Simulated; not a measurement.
# Si2Co2Hg, r2SCANh: a self-consistent calculation at fixed positions

Program: an electronic-structure code (development build), plane waves with its own PAW datasets. The cell is a known structure type with other elements put in, at an estimated volume. It was generated, and needn't be a real material.

## Input

Lengths are in Å, energies in eV and positions fractional. Keys for the starting density, mixing and convergence are left out.

```yaml
crystal:
  lattice:
    - [0.0, 3.902233, 0.0]
    - [3.902233, 0.0, 0.0]
    - [1.951116, 1.951116, -4.744136]
  atoms:
    - { symbol: Si, position: [0.375, 0.375, 0.25] }
    - { symbol: Si, position: [0.625, 0.625, 0.75] }
    - { symbol: Co, position: [0.75, 0.25, 0.5] }
    - { symbol: Co, position: [0.25, 0.75, 0.5] }
    - { symbol: Hg, position: [0.0, 0.0, 0.0] }
kpoints:
  mp_grid: { grid: [3, 3, 3], shift: [0, 0, 0] }
magnetization:
  spin_polarized: false
scf:
  occupations: { method: fermi_dirac, width: 0.0452 }
hamiltonian:
  pseudopotentials: { kind: paw }
  xc: r2scanh
basis:
  ecutwfc: 500
```

## Result

The hybrid ran on the mesh above. Its free energy and density were then corrected to a 5×5×4 mesh, by adding the change that an r2SCAN run showed between the two meshes.

- Free energy: -25364.3308 eV per cell, -5072.8662 eV per atom (its zero depends on the PAW datasets)
- Valence electrons: 62
- k-points at the start of the run: 6
- Spin: not polarised

Electrons near each atom are the smooth valence density's integral over a sphere (radii in Å: Si 1.40, Co 1.39, Hg 1.40). The spheres may overlap, only waves up to 11 Å⁻¹ are summed, and the values aren't ionic charges.

| Atom | Electrons |
|---|---|
| Si 1 | 3.74 |
| Si 2 | 3.74 |
| Co 3 | 17.10 |
| Co 4 | 17.10 |
| Hg 5 | 18.56 |

Long-wave Fourier components of the smooth valence density, as its integral over the cell times exp(-iG·r), in electrons:

| h k l | d, Å | Re | Im |
|---|---|---|---|
| 0 0 1 | 4.744 | -13.6 | 0.00 |
| 0 1 0 | 3.609 | 11.9 | 0.00 |
| 0 1 1 | 3.609 | 11.9 | 0.00 |
| 1 0 0 | 3.609 | 11.9 | 0.00 |
| 1 0 1 | 3.609 | 11.9 | 0.00 |
| 1 1 1 | 2.759 | -10.9 | 0.00 |
| 1 -1 0 | 2.759 | -10.9 | 0.00 |
| 0 1 2 | 2.457 | 10.9 | 0.00 |
| 0 1 -1 | 2.457 | 10.9 | 0.00 |
| 1 0 2 | 2.457 | 10.9 | 0.00 |
| 1 0 -1 | 2.457 | 10.9 | 0.00 |
| 1 1 0 | 2.385 | 32.0 | 0.00 |
| 1 1 2 | 2.385 | 32.0 | 0.00 |
| 1 -1 1 | 2.385 | 32.0 | 0.00 |

This state isn't known to be the ground state.
